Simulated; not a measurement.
# RbH, PBE: a self-consistent calculation at fixed positions

Program: an electronic-structure code (development build), plane waves with its own PAW datasets. The cell is a known structure type with other elements put in, then strained and with its atoms displaced. It was generated, and needn't be a real material.

## Input

Lengths are in Å, energies in eV and positions fractional. Keys for the starting density, mixing and convergence are left out.

```yaml
crystal:
  lattice:
    - [0.006648, 2.914253, 2.904372]
    - [2.95875, 0.001205, 2.909815]
    - [2.980761, 2.941707, -0.020806]
  atoms:
    - { symbol: Rb, position: [0.965931, 0.035194, 0.001407] }
    - { symbol: H, position: [0.438925, 0.541943, 0.504039] }
kpoints:
  mp_grid: { grid: [5, 5, 5], shift: [0.5, 0.0, 0.0] }
magnetization:
  spin_polarized: false
scf:
  occupations: { method: fermi_dirac }
  lower_state_search: "off"
hamiltonian:
  pseudopotentials: { kind: paw }
  xc: pbe
basis:
  ecutwfc: 420
```

## Result

- Free energy: -3283.5208 eV per cell, -1641.7604 eV per atom (its zero depends on the PAW datasets)
- Energy extrapolated to zero smearing: -3283.5208 eV per cell
- Valence electrons: 10
- k-points at the start of the run: 63
- Spin: not polarised

Electrons near each atom are the smooth valence density's integral over a sphere (radii in Å: Rb 1.40, H 0.66). The spheres may overlap, only waves up to 11 Å⁻¹ are summed, and the values aren't ionic charges.

| Atom | Electrons |
|---|---|
| Rb 1 | 7.47 |
| H 2 | 0.61 |

Long-wave Fourier components of the smooth valence density, as its integral over the cell times exp(-iG·r), in electrons:

| h k l | d, Å | Re | Im |
|---|---|---|---|
| 0 0 1 | 3.418 | 3.90 | -0.02 |
| 1 1 1 | 3.386 | 3.87 | -0.16 |
| 0 1 0 | 3.385 | 3.78 | -0.81 |
| 1 0 0 | 3.376 | 3.81 | 0.67 |
| 0 1 1 | 2.966 | 4.85 | -1.19 |
| 1 0 1 | 2.927 | 4.77 | 1.12 |
| 1 1 0 | 2.917 | 4.88 | 0.07 |
| 1 1 2 | 2.094 | 2.58 | -0.02 |
| 1 0 -1 | 2.085 | 2.46 | 0.65 |
| 0 1 -1 | 2.076 | 2.46 | -0.54 |
| 1 2 1 | 2.075 | 2.45 | -0.56 |
| 1 -1 0 | 2.074 | 2.23 | 1.15 |
| 2 1 1 | 2.057 | 2.37 | 0.61 |
| 0 1 2 | 1.793 | 0.89 | -0.19 |

This state isn't known to be the ground state.
